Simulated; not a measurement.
# Li2BiYO6, r2SCAN: a self-consistent calculation at fixed positions

Program: an electronic-structure code (development build), plane waves with its own PAW datasets. The cell is a known structure type with other elements put in, at an estimated volume. It was generated, and needn't be a real material.

## Input

Lengths are in Å, energies in eV and positions fractional. Keys for the starting density, mixing and convergence are left out.

```yaml
crystal:
  lattice:
    - [0.0, 3.87532, 3.87532]
    - [3.87532, 0.0, 3.87532]
    - [3.87532, 3.87532, 0.0]
  atoms:
    - { symbol: Li, position: [0.25, 0.25, 0.25] }
    - { symbol: Li, position: [0.75, 0.75, 0.75] }
    - { symbol: Bi, position: [0.0, 0.0, 0.0] }
    - { symbol: "Y", position: [0.5, 0.5, 0.5] }
    - { symbol: O, position: [0.754, 0.246, 0.246] }
    - { symbol: O, position: [0.246, 0.754, 0.246] }
    - { symbol: O, position: [0.246, 0.754, 0.754] }
    - { symbol: O, position: [0.754, 0.246, 0.754] }
    - { symbol: O, position: [0.246, 0.246, 0.754] }
    - { symbol: O, position: [0.754, 0.754, 0.246] }
kpoints:
  mp_grid: { grid: [4, 4, 4], shift: [0.0, 0.0, 0.0] }
magnetization:
  spin_polarized: false
scf:
  occupations: { method: fermi_dirac }
  lower_state_search: "off"
hamiltonian:
  pseudopotentials: { kind: paw }
  xc: r2scan
basis:
  ecutwfc: 500
```

## Result

- Free energy: -20086.9971 eV per cell, -2008.6997 eV per atom (its zero depends on the PAW datasets)
- Energy extrapolated to zero smearing: -20086.8716 eV per cell
- Valence electrons: 68
- k-points at the start of the run: 8
- Spin: not polarised

Electrons near each atom are the smooth valence density's integral over a sphere (radii in Å: Li 1.40, Bi 1.40, Y 1.40, O 0.95). The spheres may overlap, only waves up to 11 Å⁻¹ are summed, and the values aren't ionic charges.

| Atom | Electrons |
|---|---|
| Li 1 | 2.29 |
| Li 2 | 2.29 |
| Bi 3 | 14.42 |
| Y 4 | 10.37 |
| O 5 | 5.82 |
| O 6 | 5.82 |
| O 7 | 5.82 |
| O 8 | 5.82 |
| O 9 | 5.82 |
| O 10 | 5.82 |

Long-wave Fourier components of the smooth valence density, as its integral over the cell times exp(-iG·r), in electrons:

| h k l | d, Å | Re | Im |
|---|---|---|---|
| 0 0 1 | 4.475 | 3.85 | 0.00 |
| 0 1 0 | 4.475 | 3.85 | 0.00 |
| 1 0 0 | 4.475 | 3.85 | 0.00 |
| 1 1 1 | 4.475 | 3.85 | 0.00 |
| 0 1 1 | 3.875 | 22.7 | 0.00 |
| 1 0 1 | 3.875 | 22.7 | 0.00 |
| 1 1 0 | 3.875 | 22.7 | 0.00 |
| 0 1 -1 | 2.740 | 6.67 | 0.00 |
| 1 0 -1 | 2.740 | 6.67 | 0.00 |
| 1 1 2 | 2.740 | 6.67 | 0.00 |
| 1 2 1 | 2.740 | 6.67 | 0.00 |
| 1 -1 0 | 2.740 | 6.67 | 0.00 |
| 2 1 1 | 2.740 | 6.67 | 0.00 |
| 0 1 2 | 2.337 | 1.76 | 0.00 |

This state isn't known to be the ground state.
